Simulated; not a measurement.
# Si2S2Zr2, Hartree-Fock: a self-consistent calculation at fixed positions

Program: an electronic-structure code (development build), plane waves with its own PAW datasets. The cell is strained, with displaced atoms. It was generated, and needn't be a real material.

## Input

Lengths are in Å, energies in eV and positions fractional. Keys for the starting density, mixing and convergence are left out.

```yaml
crystal:
  lattice:
    - [3.518703, 0.034437, -0.089115]
    - [0.034437, 3.686132, -0.131248]
    - [-0.20258, -0.298359, 8.314338]
  atoms:
    - { symbol: Si, position: [0.02485, 0.938562, 0.003865] }
    - { symbol: Si, position: [0.454518, 0.528154, 0.005883] }
    - { symbol: S, position: [0.014644, 0.505689, 0.634217] }
    - { symbol: S, position: [0.531348, 0.991573, 0.373129] }
    - { symbol: Zr, position: [0.007669, 0.433985, 0.28364] }
    - { symbol: Zr, position: [0.529457, 0.943219, 0.723844] }
kpoints:
  mp_grid: { grid: [4, 3, 1], shift: [0, 0, 0] }
magnetization:
  spin_polarized: false
scf:
  occupations: { method: fermi_dirac }
hamiltonian:
  pseudopotentials: { kind: paw }
  xc: hf
basis:
  ecutwfc: 420
```

## Result

The hybrid ran on the mesh above. Its free energy and density were then corrected to a 5×5×2 mesh, by adding the change that a PBE run showed between the two meshes.

- Free energy: -11302.3106 eV per cell, -1883.7184 eV per atom (its zero depends on the PAW datasets)
- Valence electrons: 44
- k-points at the start of the run: 7
- Spin: not polarised

Electrons near each atom are the smooth valence density's integral over a sphere (radii in Å: Si 1.40, S 1.32, Zr 1.40). The spheres may overlap, only waves up to 11 Å⁻¹ are summed, and the values aren't ionic charges.

| Atom | Electrons |
|---|---|
| Si 1 | 3.69 |
| Si 2 | 3.66 |
| S 3 | 5.68 |
| S 4 | 5.64 |
| Zr 5 | 9.74 |
| Zr 6 | 9.78 |

Long-wave Fourier components of the smooth valence density, as its integral over the cell times exp(-iG·r), in electrons:

| h k l | d, Å | Re | Im |
|---|---|---|---|
| 0 0 1 | 8.291 | -4.43 | 0.05 |
| 0 0 2 | 4.146 | -10.9 | 0.45 |
| 0 1 0 | 3.679 | 0.05 | 0.90 |
| 1 0 0 | 3.515 | 0.21 | 0.59 |
| 0 1 -1 | 3.454 | 5.02 | -6.46 |
| 1 0 -1 | 3.294 | 0.62 | 6.85 |
| 0 1 1 | 3.278 | -4.63 | 7.73 |
| 1 0 1 | 3.181 | -1.01 | -8.53 |
| 0 1 -2 | 2.853 | -1.65 | -0.62 |
| 0 0 3 | 2.764 | 10.4 | -0.77 |
| 1 0 -2 | 2.748 | 0.26 | -0.23 |
| 0 1 2 | 2.660 | 1.32 | 1.69 |
| 1 0 2 | 2.619 | -0.35 | -1.56 |
| 1 1 0 | 2.563 | -11.5 | -1.73 |

This state isn't known to be the ground state.
